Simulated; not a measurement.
# Rb2PtCl6, a composed functional: a self-consistent calculation at fixed positions

Program: an electronic-structure code (development build), plane waves with its own PAW datasets. The cell is strained, with displaced atoms. It was generated, and needn't be a real material.

## Input

Lengths are in Å, energies in eV and positions fractional. Keys for the starting density, mixing and convergence are left out.

```yaml
crystal:
  lattice:
    - [0.002444, 4.945215, 4.96777]
    - [4.820572, 0.179221, 4.790993]
    - [5.004974, 4.952841, -0.005182]
  atoms:
    - { symbol: Rb, position: [0.225255, 0.254102, 0.26397] }
    - { symbol: Rb, position: [0.75139, 0.75148, 0.748533] }
    - { symbol: Pt, position: [0.986211, 0.016921, 0.999067] }
    - { symbol: Cl, position: [0.754182, 0.269971, 0.225772] }
    - { symbol: Cl, position: [0.244161, 0.748726, 0.247439] }
    - { symbol: Cl, position: [0.221591, 0.769493, 0.761435] }
    - { symbol: Cl, position: [0.736014, 0.230254, 0.788716] }
    - { symbol: Cl, position: [0.235206, 0.2719, 0.749028] }
    - { symbol: Cl, position: [0.748953, 0.75468, 0.247554] }
kpoints:
  mp_grid: { grid: [3, 4, 3], shift: [0.5, 0.5, 0.0] }
magnetization:
  spin_polarized: false
scf:
  occupations: { method: fermi_dirac, width: 0.0106 }
  lower_state_search: "off"
hamiltonian:
  pseudopotentials: { kind: paw }
  xc: { exchange: pbe, correlation: lyp }
basis:
  ecutwfc: 420
```

## Result

- Free energy: -25538.1779 eV per cell, -2837.5753 eV per atom (its zero depends on the PAW datasets)
- Energy extrapolated to zero smearing: -25538.1779 eV per cell
- Valence electrons: 78
- k-points at the start of the run: 18
- Spin: not polarised

Electrons near each atom are the smooth valence density's integral over a sphere (radii in Å: Rb 1.40, Pt 1.40, Cl 1.28). The spheres may overlap, only waves up to 11 Å⁻¹ are summed, and the values aren't ionic charges.

| Atom | Electrons |
|---|---|
| Rb 1 | 7.45 |
| Rb 2 | 7.45 |
| Pt 3 | 16.98 |
| Cl 4 | 6.22 |
| Cl 5 | 6.18 |
| Cl 6 | 6.21 |
| Cl 7 | 6.29 |
| Cl 8 | 6.17 |
| Cl 9 | 6.17 |

Long-wave Fourier components of the smooth valence density, as its integral over the cell times exp(-iG·r), in electrons:

| h k l | d, Å | Re | Im |
|---|---|---|---|
| 0 0 1 | 5.712 | 17.5 | -0.03 |
| 1 1 1 | 5.706 | 15.4 | -0.23 |
| 1 0 0 | 5.701 | 17.7 | 1.46 |
| 0 1 0 | 5.432 | 14.9 | -1.46 |
| 0 1 1 | 4.906 | 12.4 | -1.12 |
| 1 1 0 | 4.877 | 12.2 | 0.22 |
| 1 0 1 | 4.854 | 12.3 | 3.35 |
| 1 0 -1 | 3.527 | 13.3 | 2.92 |
| 1 1 2 | 3.521 | 13.7 | 0.12 |
| 2 1 1 | 3.505 | 13.2 | 1.45 |
| 1 2 1 | 3.395 | 13.1 | 1.17 |
| 1 -1 0 | 3.385 | 12.8 | 2.61 |
| 0 1 -1 | 3.380 | 13.1 | -3.09 |
| 0 1 2 | 3.008 | 11.8 | -1.29 |

This state isn't known to be the ground state.
